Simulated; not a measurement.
# Te6Ru3, r2SCAN: a self-consistent calculation at fixed positions

Program: an electronic-structure code (development build), plane waves with its own PAW datasets. The cell is a known structure type with other elements put in, at an estimated volume. It was generated, and needn't be a real material.

## Input

Lengths are in Å, energies in eV and positions fractional. Keys for the starting density, mixing and convergence are left out.

```yaml
crystal:
  lattice:
    - [0.0, 3.99156839, 0.0]
    - [9.96246173, -1.9957842, 0.0]
    - [0.07564018, 0.0, -5.29804482]
  atoms:
    - { symbol: Te, position: [0.4556, 0.9112, 0.2246] }
    - { symbol: Te, position: [0.5444, 0.0888, 0.7754] }
    - { symbol: Te, position: [0.8804, 0.7608, 0.7198] }
    - { symbol: Te, position: [0.1196, 0.2392, 0.2802] }
    - { symbol: Ru, position: [0.0, 0.0, 0.5] }
    - { symbol: Ru, position: [0.3398, 0.6796, 0.9973] }
    - { symbol: Ru, position: [0.6602, 0.3204, 0.0027] }
    - { symbol: Te, position: [0.7809, 0.5618, 0.2455] }
    - { symbol: Te, position: [0.2191, 0.4382, 0.7545] }
kpoints:
  mp_grid: { grid: [5, 2, 4], shift: [0.0, 0.0, 0.0] }
magnetization:
  spin_polarized: false
scf:
  occupations: { method: fermi_dirac, width: 0.0116 }
  lower_state_search: "off"
hamiltonian:
  pseudopotentials: { kind: paw }
  xc: r2scan
basis:
  ecutwfc: 500
```

## Result

- Free energy: -59643.1012 eV per cell, -6627.0112 eV per atom (its zero depends on the PAW datasets)
- Energy extrapolated to zero smearing: -59643.0996 eV per cell
- Valence electrons: 144
- k-points at the start of the run: 22
- Spin: not polarised

Electrons near each atom are the smooth valence density's integral over a sphere (radii in Å: Te 1.40, Ru 1.40). The spheres may overlap, only waves up to 11 Å⁻¹ are summed, and the values aren't ionic charges.

| Atom | Electrons |
|---|---|
| Te 1 | 14.19 |
| Te 2 | 14.19 |
| Te 3 | 14.19 |
| Te 4 | 14.19 |
| Ru 5 | 15.36 |
| Ru 6 | 15.34 |
| Ru 7 | 15.34 |
| Te 8 | 14.15 |
| Te 9 | 14.15 |

Long-wave Fourier components of the smooth valence density, as the integral over the cell of the density times exp(-iG·r), in electrons:

| h k l | d, Å | Re | Im |
|---|---|---|---|
| 0 1 0 | 9.961 | 1.88 | 0.00 |
| 0 0 1 | 5.298 | 13.4 | 0.00 |
| 0 2 0 | 4.981 | 0.59 | 0.00 |
| 0 1 1 | 4.705 | -23.9 | 0.00 |
| 0 1 -1 | 4.650 | -19.1 | 0.00 |
| 1 0 0 | 3.914 | -1.67 | 0.00 |
| 1 -1 0 | 3.914 | -1.67 | 0.00 |
| 0 2 1 | 3.655 | -18.3 | 0.00 |
| 0 2 -1 | 3.603 | -20.9 | 0.00 |
| 1 -2 0 | 3.421 | -6.14 | 0.00 |
| 1 1 0 | 3.421 | -6.14 | 0.00 |
| 0 3 0 | 3.321 | 16.9 | 0.00 |
| 1 0 1 | 3.152 | -25.4 | 0.00 |
| 1 -1 -1 | 3.152 | -25.4 | 0.00 |

This state isn't known to be the ground state.
